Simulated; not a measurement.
# WSr2O6Co, PBE +U: a self-consistent calculation at fixed positions

Program: an electronic-structure code (development build), plane waves with its own PAW datasets. The cell matches entry 1541622 of the Crystallography Open Database, at 1.043 times its volume per atom.

## Input

Lengths are in Å, energies in eV and positions fractional. Keys for the starting density, mixing and convergence are left out.

```yaml
crystal:
  lattice:
    - [0.0, 4.00793134, 4.00793134]
    - [4.00793134, 0.0, 4.00793134]
    - [4.00793134, 4.00793134, 0.0]
  symmetry: { detect: false, time_reversal: true }
  atoms:
    - { symbol: W, position: [0.0, 0.0, 0.0], spin: 1.0 }
    - { symbol: Sr, position: [0.25, 0.25, 0.25] }
    - { symbol: Sr, position: [0.75, 0.75, 0.75] }
    - { symbol: O, position: [0.75, 0.25, 0.25] }
    - { symbol: O, position: [0.25, 0.75, 0.25] }
    - { symbol: O, position: [0.25, 0.75, 0.75] }
    - { symbol: O, position: [0.75, 0.25, 0.75] }
    - { symbol: O, position: [0.25, 0.25, 0.75] }
    - { symbol: O, position: [0.75, 0.75, 0.25] }
    - { symbol: Co, position: [0.5, 0.5, 0.5], spin: 3.0 }
kpoints:
  mp_grid: { grid: [4, 4, 4], shift: [0.0, 0.0, 0.0] }
magnetization:
  spin_polarized: true
scf:
  occupations: { method: gaussian, width: 0.0491 }
  lower_state_search: "off"
hamiltonian:
  pseudopotentials: { kind: paw }
  xc: pbe
  hubbard:
    projectors: all-electron-ortho-atomic
    sites: [{ l: d, u_eff: 3.37, site: 0 }, { l: d, u_eff: 1.38, site: 9 }]
basis:
  ecutwfc: 420
```

## Result

- Free energy: -26007.2575 eV per cell, -2600.7258 eV per atom (its zero depends on the PAW datasets)
- Energy extrapolated to zero smearing: -26007.2572 eV per cell
- Valence electrons: 87
- k-points at the start of the run: 36
- Spin: collinear
- Total spin moment of the cell: about 3.0 μB

Electrons near each atom are the smooth valence density's integral over a sphere (radii in Å: W 1.40, Sr 1.40, O 0.95, Co 1.39). The spheres may overlap, only waves up to 11 Å⁻¹ are summed, and the values aren't ionic charges. The spin moments are the program's own, from other spheres that don't overlap.

| Atom | Electrons | Spin moment, μB |
|---|---|---|
| W 1 | 12.80 | -0.01 |
| Sr 2 | 7.98 | 0.00 |
| Sr 3 | 7.98 | 0.00 |
| O 4 | 5.71 | 0.06 |
| O 5 | 5.71 | 0.06 |
| O 6 | 5.71 | 0.06 |
| O 7 | 5.71 | 0.06 |
| O 8 | 5.71 | 0.06 |
| O 9 | 5.71 | 0.06 |
| Co 10 | 16.97 | 2.52 |

Long-wave Fourier components of the smooth valence density, as its integral over the cell times exp(-iG·r), in electrons:

| h k l | d, Å | Re | Im |
|---|---|---|---|
| 0 0 1 | 4.628 | -4.51 | 0.00 |
| 0 1 0 | 4.628 | -4.51 | 0.00 |
| 1 0 0 | 4.628 | -4.52 | 0.00 |
| 1 1 1 | 4.628 | -4.51 | 0.00 |
| 0 1 1 | 4.008 | 21.2 | 0.00 |
| 1 0 1 | 4.008 | 21.2 | 0.00 |
| 1 1 0 | 4.008 | 21.2 | 0.00 |
| 0 1 -1 | 2.834 | 18.6 | 0.00 |
| 1 0 -1 | 2.834 | 18.7 | 0.00 |
| 1 1 2 | 2.834 | 18.6 | 0.00 |
| 1 -1 0 | 2.834 | 18.7 | 0.00 |
| 1 2 1 | 2.834 | 18.6 | 0.00 |
| 2 1 1 | 2.834 | 18.7 | 0.00 |
| 0 1 2 | 2.417 | -5.65 | 0.00 |

This state isn't known to be the ground state.
